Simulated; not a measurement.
# Te6Cu4Hf2, r2SCAN: a self-consistent calculation at fixed positions

Program: an electronic-structure code (development build), plane waves with its own PAW datasets. The cell is a crystal's, with a point defect. It was generated, and needn't be a real material.

## Input

Lengths are in Å, energies in eV and positions fractional. Keys for the starting density, mixing and convergence are left out.

```yaml
crystal:
  lattice:
    - [0.011491, 4.025639, 0.006893]
    - [10.089367, -1.984209, -0.177953]
    - [1.023288, -0.009625, -7.230123]
  atoms:
    - { symbol: Te, position: [0.923951, 0.900931, 0.134896] }
    - { symbol: Cu, position: [0.028093, 0.080614, 0.819279] }
    - { symbol: Te, position: [0.382982, 0.853163, 0.342732] }
    - { symbol: Te, position: [0.565899, 0.148876, 0.612928] }
    - { symbol: Te, position: [0.228823, 0.501748, 0.791007] }
    - { symbol: Te, position: [0.748671, 0.51344, 0.203105] }
    - { symbol: Cu, position: [0.338719, 0.567376, 0.425922] }
    - { symbol: Cu, position: [0.740103, 0.424298, 0.560013] }
    - { symbol: Te, position: [0.896771, 0.818997, 0.833905] }
    - { symbol: Cu, position: [0.055093, 0.149702, 0.206601] }
    - { symbol: Hf, position: [0.362983, 0.726394, 0.056591] }
    - { symbol: Hf, position: [0.631515, 0.295698, 0.934364] }
kpoints:
  mp_grid: { grid: [5, 2, 3], shift: [0.0, 0.5, 0.0] }
magnetization:
  spin_polarized: false
scf:
  occupations: { method: fermi_dirac }
  lower_state_search: "off"
hamiltonian:
  pseudopotentials: { kind: paw }
  xc: r2scan
basis:
  ecutwfc: 500
```

## Result

- Free energy: -99955.7122 eV per cell, -8329.6427 eV per atom (its zero depends on the PAW datasets)
- Energy extrapolated to zero smearing: -99955.6158 eV per cell
- Valence electrons: 224
- k-points at the start of the run: 15
- Spin: not polarised

Electrons near each atom are the smooth valence density's integral over a sphere (radii in Å: Te 1.40, Cu 1.40, Hf 1.40). The spheres may overlap, only waves up to 11 Å⁻¹ are summed, and the values aren't ionic charges.

| Atom | Electrons |
|---|---|
| Te 1 | 14.73 |
| Cu 2 | 18.62 |
| Te 3 | 14.48 |
| Te 4 | 14.18 |
| Te 5 | 14.21 |
| Te 6 | 14.26 |
| Cu 7 | 18.55 |
| Cu 8 | 18.52 |
| Te 9 | 14.52 |
| Cu 10 | 18.20 |
| Hf 11 | 24.36 |
| Hf 12 | 23.69 |

Long-wave Fourier components of the smooth valence density, as the integral over the cell of the density times exp(-iG·r), in electrons:

| h k l | d, Å | Re | Im |
|---|---|---|---|
| 0 1 0 | 9.971 | -10.4 | -0.23 |
| 0 0 1 | 7.211 | 29.5 | -1.99 |
| 0 1 1 | 6.335 | 51.0 | 8.06 |
| 0 1 -1 | 5.450 | -7.78 | 9.65 |
| 0 2 0 | 4.986 | -0.55 | -4.61 |
| 0 2 1 | 4.441 | -45.4 | 9.45 |
| 1 0 0 | 3.951 | -3.52 | 2.71 |
| 1 -1 0 | 3.941 | 0.49 | 2.94 |
| 0 2 -1 | 3.829 | -36.2 | 3.33 |
| 0 0 2 | 3.606 | -2.84 | 4.31 |
| 0 1 2 | 3.575 | -30.9 | 2.34 |
| 1 -1 -1 | 3.510 | 1.80 | 3.01 |
| 1 0 1 | 3.506 | 2.60 | 5.76 |
| 1 1 0 | 3.453 | 68.8 | -11.8 |

This state isn't known to be the ground state.
